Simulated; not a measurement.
# SH2, a composed functional: a self-consistent calculation at fixed positions

Program: an electronic-structure code (development build), plane waves with its own PAW datasets. The system is an isolated atom, molecule or cluster in a periodic box.

## Input

Lengths are in Å, energies in eV and positions fractional. Keys for the starting density, mixing and convergence are left out.

```yaml
crystal:
  lattice:
    - [8.775464, 0.0, 0.0]
    - [0.0, 8.325543, 0.0]
    - [0.0, 0.0, 9.549319]
  atoms:
    - { symbol: S, position: [0.435693445, 0.540761238, 0.465313217] }
    - { symbol: H, position: [0.47589598, 0.459238762, 0.599614165] }
    - { symbol: H, position: [0.564306555, 0.521443212, 0.400385835] }
kpoints:
  mp_grid: { grid: [1, 1, 1], shift: [0.0, 0.0, 0.0] }
magnetization:
  spin_polarized: false
scf:
  occupations: { method: fermi_dirac, width: 0.0294 }
  lower_state_search: "off"
hamiltonian:
  pseudopotentials: { kind: paw }
  xc: { exchange: { rpbe: 0.48, pbe: 0.52 }, correlation: pbe }
basis:
  ecutwfc: 420
```

## Result

- Free energy: -935.6935 eV per cell, -311.8978 eV per atom (its zero depends on the PAW datasets)
- Energy extrapolated to zero smearing: -935.6935 eV per cell
- Valence electrons: 8
- k-points at the start of the run: 1
- Spin: not polarised

Electrons near each atom are the smooth valence density's integral over a sphere (radii in Å: S 1.32, H 0.66). The spheres may overlap, only waves up to 11 Å⁻¹ are summed, and the values aren't ionic charges.

| Atom | Electrons |
|---|---|
| S 1 | 5.53 |
| H 2 | 0.63 |
| H 3 | 0.81 |

Long-wave Fourier components of the smooth valence density, as its integral over the cell times exp(-iG·r), in electrons:

| h k l | d, Å | Re | Im |
|---|---|---|---|
| 0 0 1 | 9.549 | -6.98 | -1.23 |
| 1 0 0 | 8.775 | -6.78 | -2.00 |
| 0 1 0 | 8.325 | -6.95 | 1.29 |
| 1 0 1 | 6.462 | 5.69 | 2.79 |
| 1 0 -1 | 6.462 | 6.14 | 0.83 |
| 0 1 1 | 6.275 | 6.44 | -0.10 |
| 0 1 -1 | 6.275 | 5.68 | -2.26 |
| 1 1 0 | 6.040 | 6.28 | 0.63 |
| 1 -1 0 | 6.040 | 5.52 | 2.76 |
| 1 1 1 | 5.104 | -5.65 | -1.49 |
| 1 1 -1 | 5.104 | -5.35 | 0.37 |
| 1 -1 1 | 5.104 | -4.28 | -3.30 |
| 1 -1 -1 | 5.104 | -5.30 | -1.73 |
| 0 0 2 | 4.775 | 4.57 | 1.88 |

This state isn't known to be the ground state.
